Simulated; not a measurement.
# EuNbF3, HSE06: a self-consistent calculation at fixed positions

Program: an electronic-structure code (development build), plane waves with its own PAW datasets. The cell is a known structure type with other elements put in, at an estimated volume. It was generated, and needn't be a real material.

## Input

Lengths are in Å, energies in eV and positions fractional. Keys for the starting density, mixing and convergence are left out.

```yaml
crystal:
  lattice:
    - [4.21505315, 0.0, 0.0]
    - [0.0, 4.21505315, 0.0]
    - [0.0, 0.0, 4.21505315]
  atoms:
    - { symbol: Eu, position: [0.5, 0.5, 0.5] }
    - { symbol: Nb, position: [0.0, 0.0, 0.0] }
    - { symbol: F, position: [0.5, 0.0, 0.0] }
    - { symbol: F, position: [0.0, 0.5, 0.0] }
    - { symbol: F, position: [0.0, 0.0, 0.5] }
kpoints:
  mp_grid: { grid: [3, 3, 3], shift: [0, 0, 0] }
magnetization:
  spin_polarized: false
scf:
  occupations: { method: fermi_dirac }
hamiltonian:
  pseudopotentials: { kind: paw }
  xc: hse06
basis:
  ecutwfc: 420
```

## Result

The hybrid ran on the mesh above. Its free energy and density were then corrected to a 4×4×4 mesh, by adding the change that a PBE run showed between the two meshes.

- Free energy: -15738.1942 eV per cell, -3147.6388 eV per atom (its zero depends on the PAW datasets)
- Valence electrons: 51
- Spin: not polarised

Electrons near each atom are the smooth valence density's integral over a sphere (radii in Å: Eu 1.40, Nb 1.40, F 0.96). The spheres may overlap, only waves up to 11 Å⁻¹ are summed, and the values aren't ionic charges.

| Atom | Electrons |
|---|---|
| Eu 1 | 14.71 |
| Nb 2 | 11.71 |
| F 3 | 6.79 |
| F 4 | 6.79 |
| F 5 | 6.79 |

Long-wave Fourier components of the smooth valence density, as its integral over the cell times exp(-iG·r), in electrons:

| h k l | d, Å | Re | Im |
|---|---|---|---|
| 0 0 1 | 4.215 | 3.08 | 0.00 |
| 0 1 0 | 4.215 | 3.08 | 0.00 |
| 1 0 0 | 4.215 | 3.08 | 0.00 |
| 0 1 1 | 2.981 | 11.0 | 0.00 |
| 0 1 -1 | 2.981 | 11.0 | 0.00 |
| 1 0 1 | 2.981 | 11.0 | 0.00 |
| 1 0 -1 | 2.981 | 11.0 | 0.00 |
| 1 1 0 | 2.981 | 11.0 | 0.00 |
| 1 -1 0 | 2.981 | 11.0 | 0.00 |
| 1 1 1 | 2.434 | -17.0 | 0.00 |
| 1 1 -1 | 2.434 | -17.0 | 0.00 |
| 1 -1 1 | 2.434 | -17.0 | 0.00 |
| 1 -1 -1 | 2.434 | -17.0 | 0.00 |
| 0 0 2 | 2.107 | 23.2 | 0.00 |

This state isn't known to be the ground state.
